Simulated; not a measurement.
# Cl3Mg2, a composed functional: a self-consistent calculation at fixed positions

Program: an electronic-structure code (development build), plane waves with its own PAW datasets. The cell is a crystal's, with a point defect. It was generated, and needn't be a real material.

## Input

Lengths are in Å, energies in eV and positions fractional. Keys for the starting density, mixing and convergence are left out.

```yaml
crystal:
  lattice:
    - [5.36049, 3.08651, -0.043326]
    - [-1.725044, 2.979493, -0.04986]
    - [-0.025564, -2.094986, 6.001184]
  atoms:
    - { symbol: Cl, position: [0.148496, 0.408673, 0.816452] }
    - { symbol: Cl, position: [0.62497, 0.931352, 0.825031] }
    - { symbol: Cl, position: [0.369935, 0.077748, 0.170932] }
    - { symbol: Mg, position: [0.018802, 0.007522, 0.006126] }
    - { symbol: Mg, position: [0.508906, 0.485518, 0.999407] }
kpoints:
  mp_grid: { grid: [3, 6, 3], shift: [0.5, 0.0, 0.0] }
magnetization:
  spin_polarized: false
scf:
  occupations: { method: fermi_dirac }
  lower_state_search: "off"
hamiltonian:
  pseudopotentials: { kind: paw }
  xc: { exchange: rpbe, correlation: pbe }
basis:
  ecutwfc: 420
```

## Result

- Free energy: -7107.3829 eV per cell, -1421.4766 eV per atom (its zero depends on the PAW datasets)
- Energy extrapolated to zero smearing: -7107.3647 eV per cell
- Valence electrons: 41
- k-points at the start of the run: 28
- Spin: not polarised

Electrons near each atom are the smooth valence density's integral over a sphere (radii in Å: Cl 1.28, Mg 1.40). The spheres may overlap, only waves up to 11 Å⁻¹ are summed, and the values aren't ionic charges.

| Atom | Electrons |
|---|---|
| Cl 1 | 6.43 |
| Cl 2 | 6.44 |
| Cl 3 | 6.48 |
| Mg 4 | 9.34 |
| Mg 5 | 9.80 |

Long-wave Fourier components of the smooth valence density, as its integral over the cell times exp(-iG·r), in electrons:

| h k l | d, Å | Re | Im |
|---|---|---|---|
| 1 0 0 | 6.081 | -4.70 | -5.44 |
| 0 0 1 | 5.967 | 25.4 | 5.05 |
| 1 0 -1 | 4.713 | 0.60 | -4.74 |
| 1 0 1 | 3.915 | -4.50 | -0.18 |
| 0 1 -1 | 3.332 | 3.20 | 1.22 |
| 0 1 0 | 3.283 | 3.85 | -3.41 |
| 2 0 0 | 3.040 | 12.7 | -5.83 |
| 0 0 2 | 2.983 | 8.01 | 2.09 |
| 1 1 -1 | 2.978 | 12.8 | 2.86 |
| 1 -1 0 | 2.961 | 11.5 | 1.83 |
| 2 0 -1 | 2.936 | 4.09 | -2.73 |
| 1 0 -2 | 2.897 | 3.21 | 0.34 |
| 1 -1 1 | 2.869 | 4.01 | -0.96 |
| 1 1 0 | 2.821 | 4.48 | 0.39 |

This state isn't known to be the ground state.
